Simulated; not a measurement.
# Pb2Dy2, PBE: a self-consistent calculation at fixed positions

Program: an electronic-structure code (development build), plane waves with its own PAW datasets. The cell is a known structure type with other elements put in, then strained and with its atoms displaced. It was generated, and needn't be a real material.

## Input

Lengths are in Å, energies in eV and positions fractional. Keys for the starting density, mixing and convergence are left out.

```yaml
crystal:
  lattice:
    - [6.508955, -0.009933, 0.023819]
    - [-0.009933, 6.653843, -0.005513]
    - [0.019343, -0.004477, 5.386271]
  atoms:
    - { symbol: Pb, position: [0.493962, 0.481467, 0.985393] }
    - { symbol: Pb, position: [0.992958, 0.001545, 0.008246] }
    - { symbol: Dy, position: [0.017579, 0.476189, 0.504759] }
    - { symbol: Dy, position: [0.504684, 0.009585, 0.491996] }
kpoints:
  mp_grid: { grid: [3, 3, 4], shift: [0.5, 0.5, 0.0] }
magnetization:
  spin_polarized: false
scf:
  occupations: { method: fermi_dirac }
  lower_state_search: "off"
hamiltonian:
  pseudopotentials: { kind: paw }
  xc: pbe
basis:
  ecutwfc: 420
```

## Result

- Free energy: -45015.0102 eV per cell, -11253.7525 eV per atom (its zero depends on the PAW datasets)
- Energy extrapolated to zero smearing: -45014.1298 eV per cell
- Valence electrons: 68
- k-points at the start of the run: 19
- Spin: not polarised

Electrons near each atom are the smooth valence density's integral over a sphere (radii in Å: Pb 1.40, Dy 1.40). The spheres may overlap, only waves up to 11 Å⁻¹ are summed, and the values aren't ionic charges.

| Atom | Electrons |
|---|---|
| Pb 1 | 11.85 |
| Pb 2 | 11.85 |
| Dy 3 | 17.71 |
| Dy 4 | 17.71 |

Long-wave Fourier components of the smooth valence density, as its integral over the cell times exp(-iG·r), in electrons:

| h k l | d, Å | Re | Im |
|---|---|---|---|
| 0 1 0 | 6.654 | 0.25 | -5.26 |
| 1 0 0 | 6.509 | -0.10 | -1.35 |
| 0 0 1 | 5.386 | -10.9 | 0.11 |
| 1 -1 0 | 4.660 | -10.2 | 3.34 |
| 1 1 0 | 4.646 | -10.7 | 2.79 |
| 0 1 -1 | 4.190 | -0.16 | 4.58 |
| 0 1 1 | 4.183 | 0.08 | -0.65 |
| 1 0 1 | 4.165 | 0.23 | 1.11 |
| 1 0 -1 | 4.135 | -0.03 | 1.47 |
| 1 -1 1 | 3.535 | 44.6 | -2.75 |
| 1 1 1 | 3.525 | 44.9 | 1.52 |
| 1 -1 -1 | 3.513 | 44.5 | -4.01 |
| 1 1 -1 | 3.511 | 44.8 | 0.28 |
| 0 2 0 | 3.327 | 42.6 | 4.11 |

This state isn't known to be the ground state.
